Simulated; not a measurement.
# Sr4Ag2, PBE: a self-consistent calculation at fixed positions

Program: an electronic-structure code (development build), plane waves with its own PAW datasets. The cell is a known structure type with other elements put in, at an estimated volume. It was generated, and needn't be a real material.

## Input

Lengths are in Å, energies in eV and positions fractional. Keys for the starting density, mixing and convergence are left out.

```yaml
crystal:
  lattice:
    - [0.0, 0.0, 5.871795]
    - [3.813552, -3.813552, 2.935898]
    - [3.813552, 3.813552, -2.935898]
  atoms:
    - { symbol: Sr, position: [0.6585, 0.5, 0.817] }
    - { symbol: Sr, position: [0.1585, 0.183, 0.5] }
    - { symbol: Sr, position: [0.3415, 0.5, 0.183] }
    - { symbol: Sr, position: [0.8415, 0.817, 0.5] }
    - { symbol: Ag, position: [0.25, 0.0, 0.0] }
    - { symbol: Ag, position: [0.75, 0.0, 0.0] }
kpoints:
  mp_grid: { grid: [4, 4, 4], shift: [0.0, 0.0, 0.0] }
magnetization:
  spin_polarized: false
scf:
  occupations: { method: fermi_dirac }
  lower_state_search: "off"
hamiltonian:
  pseudopotentials: { kind: paw }
  xc: pbe
basis:
  ecutwfc: 420
```

## Result

- Free energy: -29357.4358 eV per cell, -4892.9060 eV per atom (its zero depends on the PAW datasets)
- Energy extrapolated to zero smearing: -29357.3375 eV per cell
- Valence electrons: 78
- k-points at the start of the run: 13
- Spin: not polarised

Electrons near each atom are the smooth valence density's integral over a sphere (radii in Å: Sr 1.40, Ag 1.40). The spheres may overlap, only waves up to 11 Å⁻¹ are summed, and the values aren't ionic charges.

| Atom | Electrons |
|---|---|
| Sr 1 | 8.13 |
| Sr 2 | 8.13 |
| Sr 3 | 8.13 |
| Sr 4 | 8.13 |
| Ag 5 | 18.13 |
| Ag 6 | 18.13 |

Long-wave Fourier components of the smooth valence density, as its integral over the cell times exp(-iG·r), in electrons:

| h k l | d, Å | Re | Im |
|---|---|---|---|
| 0 0 1 | 5.393 | 24.4 | 0.00 |
| 0 1 0 | 5.393 | 24.4 | 0.00 |
| 0 1 1 | 3.814 | 19.7 | 0.00 |
| 0 1 -1 | 3.814 | 19.7 | 0.00 |
| 1 0 1 | 2.949 | -13.8 | 0.00 |
| 1 1 1 | 2.949 | 13.8 | 0.00 |
| 1 0 -2 | 2.949 | 13.8 | 0.00 |
| 1 1 -2 | 2.949 | -13.8 | 0.00 |
| 1 2 0 | 2.949 | -13.8 | 0.00 |
| 1 2 -1 | 2.949 | 13.8 | 0.00 |
| 1 -1 0 | 2.949 | 13.8 | 0.00 |
| 1 -1 -1 | 2.949 | -13.8 | 0.00 |
| 2 1 -1 | 2.936 | -6.81 | 0.00 |
| 0 0 2 | 2.697 | 25.8 | 0.00 |

This state isn't known to be the ground state.
